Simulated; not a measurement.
# TbZn, PBE: a self-consistent calculation at fixed positions

Program: an electronic-structure code (development build), plane waves with its own PAW datasets. The cell is a known structure type with other elements put in, at an estimated volume. It was generated, and needn't be a real material.

## Input

Lengths are in Å, energies in eV and positions fractional. Keys for the starting density, mixing and convergence are left out.

```yaml
crystal:
  lattice:
    - [3.555045, 0.0, 0.0]
    - [0.0, 3.555045, 0.0]
    - [0.0, 0.0, 3.555045]
  atoms:
    - { symbol: Tb, position: [0.0, 0.0, 0.0] }
    - { symbol: Zn, position: [0.5, 0.5, 0.5] }
kpoints:
  mp_grid: { grid: [5, 5, 5], shift: [0.5, 0.5, 0.5] }
magnetization:
  spin_polarized: false
scf:
  occupations: { method: fermi_dirac }
  lower_state_search: "off"
hamiltonian:
  pseudopotentials: { kind: paw }
  xc: pbe
basis:
  ecutwfc: 420
```

## Result

- Free energy: -13258.5261 eV per cell, -6629.2631 eV per atom (its zero depends on the PAW datasets)
- Energy extrapolated to zero smearing: -13258.1360 eV per cell
- Valence electrons: 31
- k-points at the start of the run: 10
- Spin: not polarised

Electrons near each atom are the smooth valence density's integral over a sphere (radii in Å: Tb 1.40, Zn 1.40). The spheres may overlap, only waves up to 11 Å⁻¹ are summed, and the values aren't ionic charges.

| Atom | Electrons |
|---|---|
| Tb 1 | 16.96 |
| Zn 2 | 11.28 |

Long-wave Fourier components of the smooth valence density, as its integral over the cell times exp(-iG·r), in electrons:

| h k l | d, Å | Re | Im |
|---|---|---|---|
| 0 0 1 | 3.555 | 3.84 | 0.00 |
| 0 1 0 | 3.555 | 3.84 | 0.00 |
| 1 0 0 | 3.555 | 3.84 | 0.00 |
| 0 1 1 | 2.514 | 17.6 | 0.00 |
| 0 1 -1 | 2.514 | 17.6 | 0.00 |
| 1 0 1 | 2.514 | 17.6 | 0.00 |
| 1 0 -1 | 2.514 | 17.6 | 0.00 |
| 1 1 0 | 2.514 | 17.6 | 0.00 |
| 1 -1 0 | 2.514 | 17.6 | 0.00 |
| 1 1 1 | 2.053 | 1.65 | 0.00 |
| 1 1 -1 | 2.053 | 1.65 | 0.00 |
| 1 -1 1 | 2.053 | 1.65 | 0.00 |
| 1 -1 -1 | 2.053 | 1.65 | 0.00 |
| 0 0 2 | 1.778 | 12.2 | 0.00 |

This state isn't known to be the ground state.
